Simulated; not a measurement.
# O16Al8Ca4, a composed functional: a self-consistent calculation at fixed positions

Program: an electronic-structure code (development build), plane waves with its own PAW datasets. The cell is a slab in vacuum. It was generated, and needn't be a real material.

## Input

Lengths are in Å, energies in eV and positions fractional. Keys for the starting density, mixing and convergence are left out.

```yaml
crystal:
  lattice:
    - [3.826488, 0.0, 0.0]
    - [0.027275, -7.105646, 0.0]
    - [0.0, 0.0, 27.16578635]
  atoms:
    - { symbol: O, position: [0.234562, 0.966843, 0.32237422] }
    - { symbol: O, position: [0.217731, 0.136584, 0.52431475] }
    - { symbol: O, position: [0.806575, 0.227615, 0.47221307] }
    - { symbol: O, position: [0.699564, 0.408791, 0.66737378] }
    - { symbol: O, position: [0.248472, 0.044059, 0.4263329] }
    - { symbol: O, position: [0.244464, 0.193482, 0.62230927] }
    - { symbol: O, position: [0.726287, 0.156546, 0.37054105] }
    - { symbol: O, position: [0.672311, 0.330084, 0.57293372] }
    - { symbol: Al, position: [0.251906, 0.257445, 0.47021259] }
    - { symbol: Al, position: [0.217269, 0.436971, 0.65952165] }
    - { symbol: Al, position: [0.71367, 0.913313, 0.33680155] }
    - { symbol: Al, position: [0.719799, 0.095794, 0.53193063] }
    - { symbol: Ca, position: [0.251237, 0.603762, 0.34556216] }
    - { symbol: Ca, position: [0.262547, 0.800725, 0.54358753] }
    - { symbol: Ca, position: [0.712353, 0.550666, 0.44947654] }
    - { symbol: Ca, position: [0.683258, 0.725855, 0.65086651] }
    - { symbol: O, position: [0.285793, 0.343658, 0.31289358] }
    - { symbol: O, position: [0.244998, 0.502055, 0.51336733] }
    - { symbol: O, position: [0.752713, 0.872579, 0.48232725] }
    - { symbol: O, position: [0.746004, 0.040529, 0.68710643] }
    - { symbol: O, position: [0.216521, 0.410643, 0.41095067] }
    - { symbol: O, position: [0.223777, 0.555852, 0.61219087] }
    - { symbol: O, position: [0.734161, 0.761674, 0.39494475] }
    - { symbol: O, position: [0.710893, 0.939548, 0.57918617] }
    - { symbol: Al, position: [0.258142, 0.191161, 0.37005517] }
    - { symbol: Al, position: [0.221444, 0.371492, 0.56539167] }
    - { symbol: Al, position: [0.741515, 0.980396, 0.42439359] }
    - { symbol: Al, position: [0.71769, 0.126658, 0.62780443] }
kpoints:
  mp_grid: { grid: [5, 3, 1], shift: [0.0, 0.0, 0.0] }
magnetization:
  spin_polarized: false
scf:
  occupations: { method: fermi_dirac }
  lower_state_search: "off"
hamiltonian:
  pseudopotentials: { kind: paw }
  xc: { exchange: r2scan, correlation: pbe }
efield:
  axis: 3
  dipole_correction: true
  amplitude: 0.257
basis:
  ecutwfc: 500
```

## Result

- Free energy: -20740.9851 eV per cell, -740.7495 eV per atom (its zero depends on the PAW datasets)
- Energy extrapolated to zero smearing: -20740.9297 eV per cell
- Valence electrons: 160
- k-points at the start of the run: 8
- Spin: not polarised

Electrons near each atom are the smooth valence density's integral over a sphere (radii in Å: O 0.95, Al 1.40, Ca 1.40). The spheres may overlap, only waves up to 11 Å⁻¹ are summed, and the values aren't ionic charges.

| Atom | Electrons |
|---|---|
| O 1 | 5.71 |
| O 2 | 6.01 |
| O 3 | 5.96 |
| O 4 | 5.75 |
| O 5 | 5.94 |
| O 6 | 5.87 |
| O 7 | 5.90 |
| O 8 | 5.90 |
| Al 9 | 4.40 |
| Al 10 | 4.14 |
| Al 11 | 2.81 |
| Al 12 | 4.06 |
| Ca 13 | 8.75 |
| Ca 14 | 8.59 |
| Ca 15 | 8.66 |
| Ca 16 | 8.54 |
| O 17 | 5.67 |
| O 18 | 5.87 |
| O 19 | 5.83 |
| O 20 | 5.66 |
| O 21 | 5.84 |
| O 22 | 6.01 |
| O 23 | 5.87 |
| O 24 | 5.94 |
| Al 25 | 3.83 |
| Al 26 | 4.48 |
| Al 27 | 4.22 |
| Al 28 | 3.70 |

Long-wave Fourier components of the smooth valence density, as its integral over the cell times exp(-iG·r), in electrons:

| h k l | d, Å | Re | Im |
|---|---|---|---|
| 0 0 1 | 27.166 | -121 | -1.61 |
| 0 0 2 | 13.583 | 38.4 | 1.10 |
| 0 0 3 | 9.055 | 21.9 | 0.60 |
| 0 1 0 | 7.106 | 0.42 | -8.00 |
| 0 1 1 | 6.874 | -0.48 | 5.23 |
| 0 1 -1 | 6.874 | -0.32 | 5.78 |
| 0 0 4 | 6.791 | -26.5 | -0.82 |
| 0 1 2 | 6.296 | 1.00 | -0.23 |
| 0 1 -2 | 6.296 | 1.60 | -2.12 |
| 0 1 3 | 5.590 | -3.42 | -0.15 |
| 0 1 -3 | 5.590 | -4.31 | 0.09 |
| 0 0 5 | 5.433 | -1.26 | -0.97 |
| 0 1 4 | 4.910 | 6.50 | -5.74 |
| 0 1 -4 | 4.910 | 5.20 | 2.17 |

This state isn't known to be the ground state.
